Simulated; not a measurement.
# CmO, r2SCAN0: a self-consistent calculation at fixed positions

Program: an electronic-structure code (development build), plane waves with its own PAW datasets. The cell matches entry 1528054 of the Crystallography Open Database, at 0.972 times its volume per atom.

## Input

Lengths are in Å, energies in eV and positions fractional. Keys for the starting density, mixing and convergence are left out.

```yaml
crystal:
  lattice:
    - [0.0, 2.521461, 2.521461]
    - [2.521461, 0.0, 2.521461]
    - [2.521461, 2.521461, 0.0]
  atoms:
    - { symbol: Cm, position: [0.0, 0.0, 0.0], spin: 7.0 }
    - { symbol: O, position: [0.5, 0.5, 0.5] }
kpoints:
  mp_grid: { grid: [4, 4, 4], shift: [0, 0, 0] }
magnetization:
  spin_polarized: true
scf:
  occupations: { method: cold, width: 0.0267 }
hamiltonian:
  pseudopotentials: { kind: paw }
  xc: r2scan0
basis:
  ecutwfc: 500
```

## Result

The hybrid ran on the mesh above. Its free energy and density were then corrected to a 6×6×6 mesh, by adding the change that an r2SCAN run showed between the two meshes.

- Free energy: -16763.5998 eV per cell, -8381.7999 eV per atom (its zero depends on the PAW datasets)
- Valence electrons: 24
- Spin: collinear
- Total spin moment of the cell: about 7.0 μB

Electrons near each atom are the smooth valence density's integral over a sphere (radii in Å: Cm 1.40, O 0.95). The spheres may overlap, only waves up to 11 Å⁻¹ are summed, and the values aren't ionic charges. The spin moments are the program's own, from other spheres that don't overlap.

| Atom | Electrons | Spin moment, μB |
|---|---|---|
| Cm 1 | 15.42 | 6.62 |
| O 2 | 5.70 | -0.02 |

Long-wave Fourier components of the smooth valence density, as its integral over the cell times exp(-iG·r), in electrons:

| h k l | d, Å | Re | Im |
|---|---|---|---|
| 0 0 1 | 2.912 | 4.87 | 0.00 |
| 0 1 0 | 2.912 | 4.87 | 0.00 |
| 1 0 0 | 2.912 | 4.87 | 0.00 |
| 1 1 1 | 2.912 | 4.87 | 0.00 |
| 0 1 1 | 2.522 | 11.8 | 0.00 |
| 1 0 1 | 2.522 | 11.8 | 0.00 |
| 1 1 0 | 2.522 | 11.8 | 0.00 |
| 0 1 -1 | 1.783 | 6.85 | 0.00 |
| 1 0 -1 | 1.783 | 6.84 | 0.00 |
| 1 1 2 | 1.783 | 6.85 | 0.00 |
| 1 2 1 | 1.783 | 6.84 | 0.00 |
| 1 -1 0 | 1.783 | 6.85 | 0.00 |
| 2 1 1 | 1.783 | 6.85 | 0.00 |
| 0 1 2 | 1.520 | 1.07 | 0.00 |

This state isn't known to be the ground state. An open f shell has many self-consistent states, and a run often ends in a higher one.
